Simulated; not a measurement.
# NiLu, a composed functional: a self-consistent calculation at fixed positions

Program: an electronic-structure code (development build), plane waves with its own PAW datasets. The cell is a known structure type with other elements put in, at an estimated volume. It was generated, and needn't be a real material.

## Input

Lengths are in Å, energies in eV and positions fractional. Keys for the starting density, mixing and convergence are left out.

```yaml
crystal:
  lattice:
    - [3.287269, 0.0, 0.0]
    - [0.0, 3.287269, 0.0]
    - [0.0, 0.0, 3.287269]
  atoms:
    - { symbol: Ni, position: [0.5, 0.5, 0.5], spin: 2.0 }
    - { symbol: Lu, position: [0.0, 0.0, 0.0] }
kpoints:
  mp_grid: { grid: [6, 6, 6], shift: [0, 0, 0] }
magnetization:
  spin_polarized: true
scf:
  occupations: { method: fermi_dirac }
hamiltonian:
  pseudopotentials: { kind: paw }
  xc:
    exchange: pbe
    correlation: pbe
    exx: { coeff: 0.302, omega: 0.182 }
basis:
  ecutwfc: 420
```

## Result

- Free energy: -20570.3847 eV per cell, -10285.1924 eV per atom (its zero depends on the PAW datasets)
- Energy extrapolated to zero smearing: -20570.3703 eV per cell
- Valence electrons: 43
- k-points at the start of the run: 20
- Spin: collinear
- Total spin moment of the cell: about 0.6 μB

Electrons near each atom are the smooth valence density's integral over a sphere (radii in Å: Ni 1.38, Lu 1.40). The spheres may overlap, only waves up to 11 Å⁻¹ are summed, and the values aren't ionic charges. The spin moments are the program's own, from other spheres that don't overlap.

| Atom | Electrons | Spin moment, μB |
|---|---|---|
| Ni 1 | 17.59 | 0.88 |
| Lu 2 | 22.90 | -0.06 |

Long-wave Fourier components of the smooth valence density, as the integral over the cell of the density times exp(-iG·r), in electrons:

| h k l | d, Å | Re | Im |
|---|---|---|---|
| 0 0 1 | 3.287 | 3.83 | 0.00 |
| 0 1 0 | 3.287 | 3.82 | 0.00 |
| 1 0 0 | 3.287 | 3.82 | 0.00 |
| 0 1 1 | 2.325 | 26.1 | 0.00 |
| 0 1 -1 | 2.325 | 26.1 | 0.00 |
| 1 0 1 | 2.325 | 26.1 | 0.00 |
| 1 0 -1 | 2.325 | 26.1 | 0.00 |
| 1 1 0 | 2.325 | 26.1 | 0.00 |
| 1 -1 0 | 2.325 | 26.1 | 0.00 |
| 1 1 1 | 1.898 | 1.98 | 0.00 |
| 1 1 -1 | 1.898 | 1.98 | 0.00 |
| 1 -1 1 | 1.898 | 1.98 | 0.00 |
| 1 -1 -1 | 1.898 | 1.98 | 0.00 |
| 0 0 2 | 1.644 | 18.5 | 0.00 |

This state isn't known to be the ground state.
